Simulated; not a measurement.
# Ir4Sb4, r2SCAN with spin-orbit coupling: a self-consistent calculation at fixed positions

Program: an electronic-structure code (development build), plane waves with its own PAW datasets. The cell is a known structure type with other elements put in, at an estimated volume. It was generated, and needn't be a real material.

## Input

Lengths are in Å, energies in eV and positions fractional. Keys for the starting density, mixing and convergence are left out.

```yaml
crystal:
  lattice:
    - [6.401117, 0.0, 0.0]
    - [0.0, 6.016019, 0.0]
    - [0.0, 0.0, 3.91769]
  atoms:
    - { symbol: Ir, position: [0.192, 0.01, 0.25], spin: 1, spin_axis: [0.0, 0.0, 1.0] }
    - { symbol: Ir, position: [0.808, 0.99, 0.75], spin: 1, spin_axis: [0.0, 0.0, 1.0] }
    - { symbol: Ir, position: [0.692, 0.49, 0.75], spin: 1, spin_axis: [0.0, 0.0, 1.0] }
    - { symbol: Ir, position: [0.308, 0.51, 0.25], spin: 1, spin_axis: [0.0, 0.0, 1.0] }
    - { symbol: Sb, position: [0.59, 0.195, 0.25] }
    - { symbol: Sb, position: [0.41, 0.805, 0.75] }
    - { symbol: Sb, position: [0.09, 0.305, 0.75] }
    - { symbol: Sb, position: [0.91, 0.695, 0.25] }
kpoints:
  mp_grid: { grid: [3, 3, 5], shift: [0.0, 0.0, 0.5] }
magnetization:
  noncollinear: true
  spin_orbit: true
scf:
  occupations: { method: gaussian, width: 0.1888 }
hamiltonian:
  pseudopotentials: { kind: paw_fr }
  xc: r2scan
basis:
  ecutwfc: 500
```

## Result

- Free energy: -73649.9529 eV per cell, -9206.2441 eV per atom (its zero depends on the PAW datasets)
- Energy extrapolated to zero smearing: -73649.9236 eV per cell
- Valence electrons: 128
- k-points at the start of the run: 12
- Spin: spinor wavefunctions, with every site's spin moment under 0.01 μB

Electrons near each atom are the smooth valence density's integral over a sphere (radii in Å: Ir 1.40, Sb 1.40). The spheres may overlap, only waves up to 11 Å⁻¹ are summed, and the values aren't ionic charges.

| Atom | Electrons |
|---|---|
| Ir 1 | 16.11 |
| Ir 2 | 16.11 |
| Ir 3 | 16.11 |
| Ir 4 | 16.11 |
| Sb 5 | 13.31 |
| Sb 6 | 13.31 |
| Sb 7 | 13.31 |
| Sb 8 | 13.31 |

Long-wave Fourier components of the smooth valence density, as the integral over the cell of the density times exp(-iG·r), in electrons:

| h k l | d, Å | Re | Im |
|---|---|---|---|
| 1 1 0 | 4.384 | 5.72 | 0.00 |
| 1 -1 0 | 4.384 | 5.72 | 0.00 |
| 1 0 1 | 3.341 | -20.6 | 0.00 |
| 1 0 -1 | 3.341 | 20.6 | 0.00 |
| 2 0 0 | 3.201 | -15.9 | 0.00 |
| 0 2 0 | 3.008 | 12.6 | 0.00 |
| 1 1 1 | 2.921 | 26.6 | 0.00 |
| 1 1 -1 | 2.921 | -26.6 | 0.00 |
| 1 -1 1 | 2.921 | -26.6 | 0.00 |
| 1 -1 -1 | 2.921 | 26.6 | 0.00 |
| 2 1 0 | 2.826 | -30.2 | 0.00 |
| 2 -1 0 | 2.826 | 30.2 | 0.00 |
| 1 2 0 | 2.722 | 6.93 | 0.00 |
| 1 -2 0 | 2.722 | -6.93 | 0.00 |

This state isn't known to be the ground state.
